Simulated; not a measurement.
# Ca2O10RbTa3, r2SCAN: a self-consistent calculation at fixed positions

Program: an electronic-structure code (development build), plane waves with its own PAW datasets. The cell is strained, with displaced atoms. It was generated, and needn't be a real material.

## Input

Lengths are in Å, energies in eV and positions fractional. Keys for the starting density, mixing and convergence are left out.

```yaml
crystal:
  lattice:
    - [3.944334, 0.014681, -0.124365]
    - [0.014681, 3.971428, 0.040299]
    - [-0.48504, 0.157173, 15.904217]
  atoms:
    - { symbol: Ca, position: [0.514797, 0.487868, 0.149916] }
    - { symbol: Ca, position: [0.511412, 0.471548, 0.854857] }
    - { symbol: O, position: [0.000818, 0.992425, 0.395278] }
    - { symbol: O, position: [0.002341, 0.003129, 0.596285] }
    - { symbol: O, position: [0.98961, 0.496733, 0.258005] }
    - { symbol: O, position: [0.505059, 0.99049, 0.262653] }
    - { symbol: O, position: [0.025441, 0.477656, 0.732043] }
    - { symbol: O, position: [0.495865, 0.959708, 0.733447] }
    - { symbol: O, position: [0.994297, 0.515177, 0.989494] }
    - { symbol: O, position: [0.494099, 0.983883, 0.002702] }
    - { symbol: O, position: [0.985332, 0.987783, 0.12314] }
    - { symbol: O, position: [0.014451, 0.012959, 0.885099] }
    - { symbol: Rb, position: [0.513217, 0.491514, 0.498614] }
    - { symbol: Ta, position: [0.973963, 0.999403, 0.996555] }
    - { symbol: Ta, position: [0.022603, 0.985395, 0.284529] }
    - { symbol: Ta, position: [0.98308, 0.98607, 0.714866] }
kpoints:
  mp_grid: { grid: [5, 5, 2], shift: [0.0, 0.5, 0.0] }
magnetization:
  spin_polarized: false
scf:
  occupations: { method: fermi_dirac }
  lower_state_search: "off"
hamiltonian:
  pseudopotentials: { kind: paw }
  xc: r2scan
basis:
  ecutwfc: 500
```

## Result

- Free energy: -42462.0851 eV per cell, -2653.8803 eV per atom (its zero depends on the PAW datasets)
- Energy extrapolated to zero smearing: -42462.0851 eV per cell
- Valence electrons: 128
- k-points at the start of the run: 26
- Spin: not polarised

Electrons near each atom are the smooth valence density's integral over a sphere (radii in Å: Ca 1.40, O 0.95, Rb 1.40, Ta 1.40). The spheres may overlap, only waves up to 11 Å⁻¹ are summed, and the values aren't ionic charges.

| Atom | Electrons |
|---|---|
| Ca 1 | 8.27 |
| Ca 2 | 8.24 |
| O 3 | 5.75 |
| O 4 | 5.63 |
| O 5 | 5.79 |
| O 6 | 5.81 |
| O 7 | 5.79 |
| O 8 | 5.80 |
| O 9 | 5.83 |
| O 10 | 5.84 |
| O 11 | 5.70 |
| O 12 | 5.83 |
| Rb 13 | 7.44 |
| Ta 14 | 12.30 |
| Ta 15 | 11.93 |
| Ta 16 | 11.67 |

Long-wave Fourier components of the smooth valence density, as its integral over the cell times exp(-iG·r), in electrons:

| h k l | d, Å | Re | Im |
|---|---|---|---|
| 0 0 1 | 15.879 | 19.0 | -0.28 |
| 0 0 2 | 7.939 | -13.3 | 0.33 |
| 0 0 3 | 5.293 | 14.0 | 3.23 |
| 0 1 0 | 3.971 | 26.6 | 1.41 |
| 0 0 4 | 3.970 | 23.9 | 4.60 |
| 1 0 0 | 3.939 | 26.3 | 2.09 |
| 1 0 -1 | 3.880 | 1.07 | 1.47 |
| 0 1 1 | 3.871 | 2.24 | -0.78 |
| 0 1 -1 | 3.834 | 0.30 | 0.35 |
| 1 0 1 | 3.768 | 1.53 | 2.01 |
| 1 0 -2 | 3.619 | -5.30 | 1.33 |
| 0 1 2 | 3.581 | -2.49 | -0.95 |
| 0 1 -2 | 3.523 | -4.66 | -0.63 |
| 1 0 2 | 3.444 | -2.20 | 2.56 |

This state isn't known to be the ground state.
